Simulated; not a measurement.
# Sc2As2Mg4Se4, a composed functional: a self-consistent calculation at fixed positions

Program: an electronic-structure code (development build), plane waves with its own PAW datasets. The cell is a stack of two films. It was generated, and needn't be a real material.

## Input

Lengths are in Å, energies in eV and positions fractional. Keys for the starting density, mixing and convergence are left out.

```yaml
crystal:
  lattice:
    - [3.790458, -0.003431, 0.010072]
    - [-1.8982, 3.244978, 0.03002]
    - [0.050051, 0.201154, 18.828512]
  atoms:
    - { symbol: Sc, position: [0.811272, 0.650291, 0.127738] }
    - { symbol: Sc, position: [0.211264, 0.359477, 0.283003] }
    - { symbol: As, position: [0.19039, 0.391705, 0.05147] }
    - { symbol: As, position: [0.500798, 0.002304, 0.210572] }
    - { symbol: Mg, position: [0.33714, 0.988872, 0.465011] }
    - { symbol: Mg, position: [0.699611, 0.694303, 0.629849] }
    - { symbol: Mg, position: [0.940108, 0.366123, 0.789182] }
    - { symbol: Mg, position: [0.319618, 0.009746, 0.95405] }
    - { symbol: Se, position: [0.692544, 0.680886, 0.38217] }
    - { symbol: Se, position: [0.873909, 0.264928, 0.541693] }
    - { symbol: Se, position: [0.358022, 0.014027, 0.713669] }
    - { symbol: Se, position: [0.608574, 0.682936, 0.867133] }
kpoints:
  mp_grid: { grid: [6, 6, 1], shift: [0.5, 0.5, 0.0] }
magnetization:
  spin_polarized: false
scf:
  occupations: { method: gaussian, width: 0.1721 }
  lower_state_search: "off"
hamiltonian:
  pseudopotentials: { kind: paw }
  xc: { exchange: b88, correlation: lyp }
basis:
  ecutwfc: 420
```

## Result

- Free energy: -43657.9230 eV per cell, -3638.1602 eV per atom (its zero depends on the PAW datasets)
- Energy extrapolated to zero smearing: -43657.9181 eV per cell
- Valence electrons: 156
- k-points at the start of the run: 18
- Spin: not polarised

Electrons near each atom are the smooth valence density's integral over a sphere (radii in Å: Sc 1.40, As 1.40, Mg 1.40, Se 1.40). The spheres may overlap, only waves up to 11 Å⁻¹ are summed, and the values aren't ionic charges.

| Atom | Electrons |
|---|---|
| Sc 1 | 9.81 |
| Sc 2 | 9.77 |
| As 3 | 14.39 |
| As 4 | 14.56 |
| Mg 5 | 9.17 |
| Mg 6 | 9.03 |
| Mg 7 | 9.20 |
| Mg 8 | 8.94 |
| Se 9 | 15.29 |
| Se 10 | 15.36 |
| Se 11 | 15.36 |
| Se 12 | 15.32 |

Long-wave Fourier components of the smooth valence density, as its integral over the cell times exp(-iG·r), in electrons:

| h k l | d, Å | Re | Im |
|---|---|---|---|
| 0 0 1 | 18.825 | -1.44 | 0.54 |
| 0 0 2 | 9.412 | -3.86 | -1.29 |
| 0 0 3 | 6.275 | -7.43 | -3.40 |
| 0 0 4 | 4.706 | 1.15 | -0.48 |
| 0 0 5 | 3.765 | -1.88 | -3.29 |
| 1 -1 0 | 3.275 | 0.42 | 2.16 |
| 1 0 0 | 3.270 | -17.4 | 3.95 |
| 0 1 0 | 3.243 | 2.19 | 3.32 |
| 1 -1 -1 | 3.230 | 0.68 | 10.8 |
| 1 0 1 | 3.230 | -6.33 | -15.3 |
| 1 -1 1 | 3.223 | 10.6 | -2.68 |
| 1 0 -1 | 3.213 | 1.02 | -18.9 |
| 0 1 1 | 3.207 | -7.61 | 6.10 |
| 0 1 -1 | 3.184 | -8.18 | -1.76 |

This state isn't known to be the ground state.
